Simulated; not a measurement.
# Eu4Co2P4, PBE: a self-consistent calculation at fixed positions

Program: an electronic-structure code (development build), plane waves with its own PAW datasets. The cell is a known structure type with other elements put in, at an estimated volume. It was generated, and needn't be a real material.

## Input

Lengths are in Å, energies in eV and positions fractional. Keys for the starting density, mixing and convergence are left out.

```yaml
crystal:
  lattice:
    - [4.15547, 0.0, 0.0]
    - [2.077735, -7.920131, 0.0]
    - [0.0, 0.0, -7.261952]
  atoms:
    - { symbol: Eu, position: [0.70535, 0.5893, 0.53265] }
    - { symbol: Eu, position: [0.29465, 0.4107, 0.03265] }
    - { symbol: Eu, position: [0.53542, 0.92916, 0.20223] }
    - { symbol: Eu, position: [0.46458, 0.07084, 0.70223] }
    - { symbol: Co, position: [0.90593, 0.18814, 0.35003] }
    - { symbol: Co, position: [0.09407, 0.81186, 0.85003] }
    - { symbol: P, position: [0.93936, 0.12128, 0.9999] }
    - { symbol: P, position: [0.06064, 0.87872, 0.4999] }
    - { symbol: P, position: [0.66727, 0.66546, 0.9285] }
    - { symbol: P, position: [0.33273, 0.33454, 0.4285] }
kpoints:
  mp_grid: { grid: [5, 3, 3], shift: [0.0, 0.5, 0.5] }
magnetization:
  spin_polarized: false
scf:
  occupations: { method: fermi_dirac }
  lower_state_search: "off"
hamiltonian:
  pseudopotentials: { kind: paw }
  xc: pbe
basis:
  ecutwfc: 420
```

## Result

- Free energy: -48323.8855 eV per cell, -4832.3886 eV per atom (its zero depends on the PAW datasets)
- Energy extrapolated to zero smearing: -48322.1607 eV per cell
- Valence electrons: 122
- k-points at the start of the run: 16
- Spin: not polarised

Electrons near each atom are the smooth valence density's integral over a sphere (radii in Å: Eu 1.40, Co 1.39, P 1.39). The spheres may overlap, only waves up to 11 Å⁻¹ are summed, and the values aren't ionic charges.

| Atom | Electrons |
|---|---|
| Eu 1 | 14.67 |
| Eu 2 | 14.67 |
| Eu 3 | 14.73 |
| Eu 4 | 14.73 |
| Co 5 | 16.43 |
| Co 6 | 16.43 |
| P 7 | 4.47 |
| P 8 | 4.47 |
| P 9 | 4.50 |
| P 10 | 4.50 |

Long-wave Fourier components of the smooth valence density, as its integral over the cell times exp(-iG·r), in electrons:

| h k l | d, Å | Re | Im |
|---|---|---|---|
| 0 1 0 | 7.920 | 16.0 | 0.00 |
| 0 1 1 | 5.353 | -17.5 | 6.57 |
| 0 1 -1 | 5.353 | 17.5 | 6.57 |
| 1 0 0 | 4.019 | -3.68 | 0.00 |
| 1 1 0 | 4.019 | -3.68 | 0.00 |
| 0 2 0 | 3.960 | 2.44 | 0.00 |
| 0 0 2 | 3.631 | 2.01 | 8.54 |
| 1 0 1 | 3.517 | 10.6 | -22.3 |
| 1 0 -1 | 3.517 | -10.6 | -22.3 |
| 1 1 1 | 3.517 | -10.6 | 22.3 |
| 1 1 -1 | 3.517 | 10.6 | 22.3 |
| 0 2 1 | 3.477 | 6.69 | 26.6 |
| 0 2 -1 | 3.477 | -6.69 | 26.6 |
| 0 1 2 | 3.301 | -33.0 | 4.18 |

This state isn't known to be the ground state.
